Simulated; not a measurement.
# C2I2O2, a composed functional: a self-consistent calculation at fixed positions

Program: an electronic-structure code (development build), plane waves with its own PAW datasets. The cell is a known structure type with other elements put in, then strained and with its atoms displaced. It was generated, and needn't be a real material.

## Input

Lengths are in Å, energies in eV and positions fractional. Keys for the starting density, mixing and convergence are left out.

```yaml
crystal:
  lattice:
    - [3.822033, 0.021974, -0.000922]
    - [0.021974, 3.745938, -0.007783]
    - [-0.001771, -0.014941, 7.28659]
  atoms:
    - { symbol: C, position: [0.030614, 0.486347, 0.166051] }
    - { symbol: C, position: [0.496163, 0.995421, 0.815182] }
    - { symbol: I, position: [0.014066, 0.49964, 0.618696] }
    - { symbol: I, position: [0.497302, 0.971744, 0.368463] }
    - { symbol: O, position: [0.987006, 0.991285, 0.01143] }
    - { symbol: O, position: [0.493128, 0.484898, 0.996835] }
kpoints:
  mp_grid: { grid: [5, 5, 3], shift: [0.5, 0.5, 0.5] }
magnetization:
  spin_polarized: false
scf:
  occupations: { method: fermi_dirac }
  lower_state_search: "off"
hamiltonian:
  pseudopotentials: { kind: paw }
  xc:
    exchange: { pbe: { weight: 1.0, kappa: 1.207, mu: 0.2344 } }
    correlation: pbe
basis:
  ecutwfc: 420
```

## Result

- Free energy: -16692.6260 eV per cell, -2782.1043 eV per atom (its zero depends on the PAW datasets)
- Energy extrapolated to zero smearing: -16692.5304 eV per cell
- Valence electrons: 54
- k-points at the start of the run: 38
- Spin: not polarised

Electrons near each atom are the smooth valence density's integral over a sphere (radii in Å: C 1.06, I 1.40, O 0.95). The spheres may overlap, only waves up to 11 Å⁻¹ are summed, and the values aren't ionic charges.

| Atom | Electrons |
|---|---|
| C 1 | 2.87 |
| C 2 | 2.84 |
| I 3 | 14.92 |
| I 4 | 14.92 |
| O 5 | 5.23 |
| O 6 | 5.23 |

Long-wave Fourier components of the smooth valence density, as its integral over the cell times exp(-iG·r), in electrons:

| h k l | d, Å | Re | Im |
|---|---|---|---|
| 0 0 1 | 7.287 | -6.92 | -0.98 |
| 1 0 0 | 3.822 | -0.10 | -1.63 |
| 0 1 0 | 3.746 | -0.16 | 1.73 |
| 0 0 2 | 3.643 | 6.60 | -0.82 |
| 1 0 -1 | 3.385 | -0.63 | -10.2 |
| 1 0 1 | 3.384 | -0.17 | 11.7 |
| 0 1 -1 | 3.337 | -0.71 | 10.0 |
| 0 1 1 | 3.326 | 1.73 | -13.1 |
| 1 1 0 | 2.691 | -13.6 | 0.21 |
| 1 -1 0 | 2.660 | -13.3 | 2.63 |
| 1 0 -2 | 2.638 | 2.50 | 21.4 |
| 1 0 2 | 2.636 | 0.89 | -20.8 |
| 0 1 -2 | 2.617 | -0.04 | -19.7 |
| 0 1 2 | 2.606 | -3.41 | 19.1 |

This state isn't known to be the ground state.
